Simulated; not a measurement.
# Cu2Bi4S8K2, PBE +U: a self-consistent calculation at fixed positions

Program: an electronic-structure code (development build), plane waves with its own PAW datasets. The cell is strained, with displaced atoms. It was generated, and needn't be a real material.

## Input

Lengths are in Å, energies in eV and positions fractional. Keys for the starting density, mixing and convergence are left out.

```yaml
crystal:
  lattice:
    - [4.119717, -0.021157, 0.016709]
    - [2.096028, -7.000379, 0.126574]
    - [-0.05916, 0.244835, -13.967593]
  atoms:
    - { symbol: Cu, position: [0.131722, 0.747837, 0.519761], spin: 1.0 }
    - { symbol: Cu, position: [0.867782, 0.290722, 0.026792], spin: 1.0 }
    - { symbol: Bi, position: [0.341474, 0.254984, 0.821551], spin: 0.0 }
    - { symbol: Bi, position: [0.641318, 0.724238, 0.318489], spin: 0.0 }
    - { symbol: S, position: [0.258153, 0.486173, 0.365613], spin: 0.0 }
    - { symbol: S, position: [0.77481, 0.495603, 0.878478], spin: 0.0 }
    - { symbol: S, position: [0.270549, 0.442662, 0.625196], spin: 0.0 }
    - { symbol: S, position: [0.738429, 0.527033, 0.141796], spin: 0.0 }
    - { symbol: Bi, position: [0.666385, 0.68082, 0.696147], spin: 0.0 }
    - { symbol: Bi, position: [0.341872, 0.285884, 0.193556], spin: 0.0 }
    - { symbol: S, position: [0.981027, 0.933076, 0.777802], spin: 0.0 }
    - { symbol: S, position: [0.948979, 0.044723, 0.264665], spin: 0.0 }
    - { symbol: K, position: [0.119287, 0.791887, 5.9e-05], spin: 0.0 }
    - { symbol: K, position: [0.917823, 0.240841, 0.484646], spin: 0.0 }
    - { symbol: S, position: [0.433263, 0.136042, 0.989686], spin: 0.0 }
    - { symbol: S, position: [0.573328, 0.842814, 0.500087], spin: 0.0 }
kpoints:
  mp_grid: { grid: [5, 3, 2], shift: [0.0, 0.0, 0.5] }
magnetization:
  spin_polarized: true
scf:
  occupations: { method: fermi_dirac, width: 0.0546 }
  lower_state_search: "off"
hamiltonian:
  pseudopotentials: { kind: paw }
  xc: pbe
  hubbard:
    projectors: all-electron-ortho-atomic
    sites: [{ species: Cu, l: d, u_eff: 3.22 }]
basis:
  ecutwfc: 420
```

## Result

- Free energy: -73135.7851 eV per cell, -4570.9866 eV per atom (its zero depends on the PAW datasets)
- Energy extrapolated to zero smearing: -73135.7851 eV per cell
- Valence electrons: 164
- k-points at the start of the run: 15
- Spin: collinear, with every site's spin moment under 0.01 μB

Electrons near each atom are the smooth valence density's integral over a sphere (radii in Å: Cu 1.40, Bi 1.40, S 1.32, K 1.40). The spheres may overlap, only waves up to 11 Å⁻¹ are summed, and the values aren't ionic charges.

| Atom | Electrons |
|---|---|
| Cu 1 | 18.71 |
| Cu 2 | 18.66 |
| Bi 3 | 12.66 |
| Bi 4 | 12.63 |
| S 5 | 5.30 |
| S 6 | 5.30 |
| S 7 | 5.26 |
| S 8 | 5.38 |
| Bi 9 | 12.60 |
| Bi 10 | 12.65 |
| S 11 | 5.20 |
| S 12 | 5.20 |
| K 13 | 7.83 |
| K 14 | 7.84 |
| S 15 | 5.41 |
| S 16 | 5.49 |

Long-wave Fourier components of the smooth valence density, as its integral over the cell times exp(-iG·r), in electrons:

| h k l | d, Å | Re | Im |
|---|---|---|---|
| 0 0 1 | 13.961 | 0.74 | -2.08 |
| 0 1 0 | 6.986 | -17.3 | -1.18 |
| 0 0 2 | 6.981 | 12.2 | -2.00 |
| 0 1 -1 | 6.335 | 6.61 | -44.3 |
| 0 1 1 | 6.164 | -7.37 | -43.0 |
| 0 1 -2 | 5.025 | 4.13 | -6.13 |
| 0 1 2 | 4.855 | 2.77 | 7.52 |
| 0 0 3 | 4.654 | -2.27 | -0.63 |
| 1 1 0 | 3.962 | 0.32 | -5.34 |
| 1 0 0 | 3.941 | 9.90 | 0.27 |
| 0 1 -3 | 3.936 | 1.57 | 7.43 |
| 1 1 -1 | 3.829 | 1.45 | -9.60 |
| 0 1 3 | 3.813 | -11.7 | 11.0 |
| 1 0 1 | 3.794 | 3.48 | 11.2 |

This state isn't known to be the ground state.
